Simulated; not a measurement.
# Co2C2O6, a composed functional: a self-consistent calculation at fixed positions

Program: an electronic-structure code (development build), plane waves with its own PAW datasets. The cell is a known structure type with other elements put in, at an estimated volume. It was generated, and needn't be a real material.

## Input

Lengths are in Å, energies in eV and positions fractional. Keys for the starting density, mixing and convergence are left out.

```yaml
crystal:
  lattice:
    - [2.20664813, 3.82202216, 0.0]
    - [-2.20664813, 3.82202216, 0.0]
    - [0.0, -2.5480151, 4.76758746]
  atoms:
    - { symbol: Co, position: [0.0, 0.0, 0.0] }
    - { symbol: Co, position: [0.5, 0.5, 0.5] }
    - { symbol: C, position: [0.25, 0.25, 0.75] }
    - { symbol: C, position: [0.75, 0.75, 0.25] }
    - { symbol: O, position: [0.528, 0.972, 0.75] }
    - { symbol: O, position: [0.25, 0.528, 0.75] }
    - { symbol: O, position: [0.972, 0.25, 0.75] }
    - { symbol: O, position: [0.472, 0.028, 0.25] }
    - { symbol: O, position: [0.75, 0.472, 0.25] }
    - { symbol: O, position: [0.028, 0.75, 0.25] }
kpoints:
  mp_grid: { grid: [5, 5, 4], shift: [0.0, 0.0, 0.0] }
magnetization:
  spin_polarized: false
scf:
  occupations: { method: fermi_dirac }
  lower_state_search: "off"
hamiltonian:
  pseudopotentials: { kind: paw }
  xc: { exchange: rpw86, correlation: pbe }
basis:
  ecutwfc: 420
```

## Result

- Free energy: -14246.3557 eV per cell, -1424.6356 eV per atom (its zero depends on the PAW datasets)
- Energy extrapolated to zero smearing: -14246.2127 eV per cell
- Valence electrons: 78
- k-points at the start of the run: 33
- Spin: not polarised

Electrons near each atom are the smooth valence density's integral over a sphere (radii in Å: Co 1.39, C 1.06, O 0.95). The spheres may overlap, only waves up to 11 Å⁻¹ are summed, and the values aren't ionic charges.

| Atom | Electrons |
|---|---|
| Co 1 | 17.15 |
| Co 2 | 17.15 |
| C 3 | 6.76 |
| C 4 | 6.76 |
| O 5 | 6.11 |
| O 6 | 6.11 |
| O 7 | 6.11 |
| O 8 | 6.11 |
| O 9 | 6.11 |
| O 10 | 6.11 |

Long-wave Fourier components of the smooth valence density, as its integral over the cell times exp(-iG·r), in electrons:

| h k l | d, Å | Re | Im |
|---|---|---|---|
| 0 1 -1 | 3.371 | 15.7 | 0.00 |
| 1 0 -1 | 3.371 | 15.7 | 0.00 |
| 1 1 0 | 3.371 | 15.7 | 0.00 |
| 0 1 1 | 2.611 | 31.9 | 0.00 |
| 1 0 1 | 2.611 | 31.9 | 0.00 |
| 1 1 -2 | 2.611 | 31.9 | 0.00 |
| 0 0 2 | 2.384 | -3.50 | 0.00 |
| 1 2 -1 | 2.207 | 14.6 | 0.00 |
| 1 -1 0 | 2.207 | 14.6 | 0.00 |
| 2 1 -1 | 2.207 | 14.6 | 0.00 |
| 1 -1 1 | 2.003 | -14.2 | 0.00 |
| 1 -1 -1 | 2.003 | 14.2 | 0.00 |
| 1 2 0 | 2.003 | -14.2 | 0.00 |
| 1 2 -2 | 2.003 | 14.2 | 0.00 |

This state isn't known to be the ground state.
